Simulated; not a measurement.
# MoMnAs4, PBE: a self-consistent calculation at fixed positions

Program: an electronic-structure code (development build), plane waves with its own PAW datasets. The cell is a crystal's, with a point defect. It was generated, and needn't be a real material.

## Input

Lengths are in Å, energies in eV and positions fractional. Keys for the starting density, mixing and convergence are left out.

```yaml
crystal:
  lattice:
    - [0.080545, 3.257807, -0.048654]
    - [4.489052, -1.518252, 0.017313]
    - [-0.699198, 1.70977, -6.679313]
  atoms:
    - { symbol: Mo, position: [0.878121, 0.430416, 0.681448] }
    - { symbol: Mn, position: [0.155479, 0.622662, 0.291035] }
    - { symbol: As, position: [0.136092, 0.251085, 0.965894] }
    - { symbol: As, position: [0.907324, 0.739997, 0.029597] }
    - { symbol: As, position: [0.573136, 0.801653, 0.610607] }
    - { symbol: As, position: [0.374321, 0.176098, 0.404078] }
kpoints:
  mp_grid: { grid: [6, 4, 3], shift: [0.0, 0.0, 0.0] }
magnetization:
  spin_polarized: false
scf:
  occupations: { method: fermi_dirac }
  lower_state_search: "off"
hamiltonian:
  pseudopotentials: { kind: paw }
  xc: pbe
basis:
  ecutwfc: 420
```

## Result

- Free energy: -28279.3757 eV per cell, -4713.2293 eV per atom (its zero depends on the PAW datasets)
- Energy extrapolated to zero smearing: -28279.3009 eV per cell
- Valence electrons: 89
- k-points at the start of the run: 38
- Spin: not polarised

Electrons near each atom are the smooth valence density's integral over a sphere (radii in Å: Mo 1.40, Mn 1.40, As 1.40). The spheres may overlap, only waves up to 11 Å⁻¹ are summed, and the values aren't ionic charges.

| Atom | Electrons |
|---|---|
| Mo 1 | 12.95 |
| Mn 2 | 14.64 |
| As 3 | 14.19 |
| As 4 | 14.30 |
| As 5 | 14.36 |
| As 6 | 14.14 |

Long-wave Fourier components of the smooth valence density, as its integral over the cell times exp(-iG·r), in electrons:

| h k l | d, Å | Re | Im |
|---|---|---|---|
| 0 0 1 | 6.654 | -3.63 | -0.85 |
| 0 1 0 | 4.498 | -10.1 | 4.96 |
| 0 1 -1 | 3.932 | -5.52 | -0.10 |
| 0 1 1 | 3.550 | 1.18 | -0.25 |
| 0 0 2 | 3.327 | 10.1 | -1.05 |
| 1 0 0 | 3.037 | 10.5 | -8.05 |
| 1 0 1 | 3.024 | 6.06 | -2.01 |
| 1 -1 1 | 2.977 | 3.75 | 1.59 |
| 1 -1 0 | 2.896 | -0.36 | -1.93 |
| 0 1 -2 | 2.828 | -6.80 | -8.02 |
| 1 -1 2 | 2.569 | 32.3 | -0.79 |
| 1 0 -1 | 2.559 | 36.4 | 3.07 |
| 0 1 2 | 2.544 | 28.4 | -2.84 |
| 1 0 2 | 2.536 | 22.4 | 1.54 |

This state isn't known to be the ground state.
